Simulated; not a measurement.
# K3BeF6, PBE: a self-consistent calculation at fixed positions

Program: an electronic-structure code (development build), plane waves with its own PAW datasets. The cell is a known structure type with other elements put in, then strained and with its atoms displaced. It was generated, and needn't be a real material.

## Input

Lengths are in Å, energies in eV and positions fractional. Keys for the starting density, mixing and convergence are left out.

```yaml
crystal:
  lattice:
    - [0.171712, 4.34201, 4.27562]
    - [4.146746, 0.115591, 4.331741]
    - [4.15445, 4.405835, 0.107886]
  atoms:
    - { symbol: K, position: [0.239649, 0.248266, 0.268383] }
    - { symbol: K, position: [0.727192, 0.770041, 0.750777] }
    - { symbol: K, position: [0.973416, 0.029597, 0.010011] }
    - { symbol: Be, position: [0.498342, 0.499832, 0.505601] }
    - { symbol: F, position: [0.719357, 0.282835, 0.285887] }
    - { symbol: F, position: [0.32091, 0.654463, 0.313298] }
    - { symbol: F, position: [0.29172, 0.714162, 0.734215] }
    - { symbol: F, position: [0.731872, 0.261742, 0.72003] }
    - { symbol: F, position: [0.288548, 0.288915, 0.722908] }
    - { symbol: F, position: [0.721075, 0.713824, 0.280474] }
kpoints:
  mp_grid: { grid: [4, 4, 4], shift: [0.5, 0.5, 0.5] }
magnetization:
  spin_polarized: false
scf:
  occupations: { method: fermi_dirac }
  lower_state_search: "off"
hamiltonian:
  pseudopotentials: { kind: paw }
  xc: pbe
total_charge: 1
basis:
  ecutwfc: 420
```

## Result

- Free energy: -9565.4712 eV per cell, -956.5471 eV per atom (its zero depends on the PAW datasets)
- Energy extrapolated to zero smearing: -9565.2502 eV per cell
- Valence electrons: 70
- k-points at the start of the run: 32
- Spin: not polarised

Electrons near each atom are the smooth valence density's integral over a sphere (radii in Å: K 1.40, Be 1.31, F 0.96). The spheres may overlap, only waves up to 11 Å⁻¹ are summed, and the values aren't ionic charges.

| Atom | Electrons |
|---|---|
| K 1 | 7.79 |
| K 2 | 7.79 |
| K 3 | 8.05 |
| Be 4 | 3.43 |
| F 5 | 6.61 |
| F 6 | 6.61 |
| F 7 | 6.57 |
| F 8 | 6.57 |
| F 9 | 6.58 |
| F 10 | 6.57 |

Long-wave Fourier components of the smooth valence density, as its integral over the cell times exp(-iG·r), in electrons:

| h k l | d, Å | Re | Im |
|---|---|---|---|
| 1 1 1 | 5.011 | -2.04 | -0.14 |
| 0 0 1 | 4.840 | -2.91 | 0.22 |
| 0 1 0 | 4.831 | -3.11 | -2.44 |
| 1 0 0 | 4.739 | -3.79 | 1.86 |
| 1 0 1 | 4.313 | 9.29 | 1.16 |
| 1 1 0 | 4.247 | 8.08 | 0.62 |
| 0 1 1 | 4.060 | 7.47 | 2.23 |
| 2 1 1 | 3.043 | 7.49 | 2.44 |
| 1 1 2 | 3.021 | 6.86 | 0.47 |
| 0 1 -1 | 3.010 | 8.20 | -3.00 |
| 1 2 1 | 2.994 | 6.22 | 2.04 |
| 1 -1 0 | 2.895 | 7.69 | 7.12 |
| 1 0 -1 | 2.879 | 5.69 | 1.98 |
| 2 1 2 | 2.632 | 6.33 | -1.57 |

This state isn't known to be the ground state.
